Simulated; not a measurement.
# Ni4Ce2Cl12, PBE: a self-consistent calculation at fixed positions

Program: an electronic-structure code (development build), plane waves with its own PAW datasets. The cell is disordered. It was generated, and needn't be a real material.

## Input

Lengths are in Å, energies in eV and positions fractional. Keys for the starting density, mixing and convergence are left out.

```yaml
crystal:
  lattice:
    - [9.224373, -0.661017, 0.200632]
    - [-0.135766, 6.732031, 0.224719]
    - [-0.625134, -0.323689, 9.311122]
  atoms:
    - { symbol: Ni, position: [0.11297, 0.926776, 0.049399], spin: 2.0 }
    - { symbol: Ni, position: [0.061342, 0.452062, 0.06885], spin: 2.0 }
    - { symbol: Ni, position: [0.7842, 0.737901, 0.055108], spin: 2.0 }
    - { symbol: Ni, position: [0.327485, 0.932721, 0.32218], spin: 2.0 }
    - { symbol: Ce, position: [0.767928, 0.204739, 0.82303], spin: 1.0 }
    - { symbol: Ce, position: [0.677165, 0.428352, 0.384362], spin: 1.0 }
    - { symbol: Cl, position: [0.360049, 0.241701, 0.559952] }
    - { symbol: Cl, position: [0.652629, 0.926384, 0.305663] }
    - { symbol: Cl, position: [0.383916, 0.722719, 0.933653] }
    - { symbol: Cl, position: [0.962502, 0.129307, 0.284501] }
    - { symbol: Cl, position: [0.863749, 0.864669, 0.554195] }
    - { symbol: Cl, position: [0.018407, 0.67305, 0.784284] }
    - { symbol: Cl, position: [0.262551, 0.481191, 0.333606] }
    - { symbol: Cl, position: [0.222542, 0.179652, 0.814091] }
    - { symbol: Cl, position: [0.393411, 0.833477, 0.634246] }
    - { symbol: Cl, position: [0.020533, 0.719272, 0.325273] }
    - { symbol: Cl, position: [0.65252, 0.687625, 0.750928] }
    - { symbol: Cl, position: [0.374241, 0.335741, 0.072726] }
kpoints:
  mp_grid: { grid: [2, 3, 2], shift: [0.5, 0.0, 0.5] }
magnetization:
  spin_polarized: true
scf:
  occupations: { method: fermi_dirac, width: 0.143 }
hamiltonian:
  pseudopotentials: { kind: paw }
  xc: pbe
basis:
  ecutwfc: 420
```

## Result

- Free energy: -49459.3972 eV per cell, -2747.7443 eV per atom (its zero depends on the PAW datasets)
- Energy extrapolated to zero smearing: -49458.2694 eV per cell
- Valence electrons: 180
- k-points at the start of the run: 6
- Spin: collinear
- Total spin moment of the cell: about 8.5 μB

Electrons near each atom are the smooth valence density's integral over a sphere (radii in Å: Ni 1.38, Ce 1.40, Cl 1.28). The spheres may overlap, only waves up to 11 Å⁻¹ are summed, and the values aren't ionic charges. The spin moments are the program's own, from other spheres that don't overlap.

| Atom | Electrons | Spin moment, μB |
|---|---|---|
| Ni 1 | 16.68 | 1.11 |
| Ni 2 | 16.68 | 1.06 |
| Ni 3 | 16.76 | 0.93 |
| Ni 4 | 16.60 | 1.22 |
| Ce 5 | 9.13 | 1.47 |
| Ce 6 | 9.10 | 1.43 |
| Cl 7 | 6.00 | 0.08 |
| Cl 8 | 6.10 | 0.03 |
| Cl 9 | 5.98 | 0.23 |
| Cl 10 | 6.06 | 0.04 |
| Cl 11 | 6.07 | 0.01 |
| Cl 12 | 6.01 | 0.03 |
| Cl 13 | 6.02 | 0.14 |
| Cl 14 | 6.00 | 0.14 |
| Cl 15 | 5.99 | 0.18 |
| Cl 16 | 6.04 | 0.08 |
| Cl 17 | 6.06 | 0.02 |
| Cl 18 | 6.02 | 0.15 |

Long-wave Fourier components of the smooth valence density, as its integral over the cell times exp(-iG·r), in electrons:

| h k l | d, Å | Re | Im |
|---|---|---|---|
| 0 0 1 | 9.329 | 27.1 | -27.3 |
| 1 0 0 | 9.204 | 19.3 | -12.4 |
| 0 1 0 | 6.709 | 10.4 | 27.2 |
| 1 0 -1 | 6.697 | 42.6 | 6.09 |
| 1 0 1 | 6.416 | 18.3 | -11.1 |
| 1 -1 0 | 5.673 | 5.53 | -16.7 |
| 0 1 -1 | 5.457 | -15.5 | 14.3 |
| 0 1 1 | 5.437 | -3.59 | 4.83 |
| 1 1 0 | 5.201 | -15.2 | -6.59 |
| 1 -1 -1 | 4.897 | 15.8 | -2.34 |
| 1 -1 1 | 4.798 | 2.79 | 7.33 |
| 0 0 2 | 4.665 | 7.45 | 2.65 |
| 2 0 0 | 4.602 | -19.7 | 4.06 |
| 1 1 -1 | 4.596 | -7.29 | -1.75 |

A later search on this cell and these settings reached a state 1.7 meV per atom lower, so the state above isn't the ground state. An open f shell has many self-consistent states, and a run often ends in a higher one.
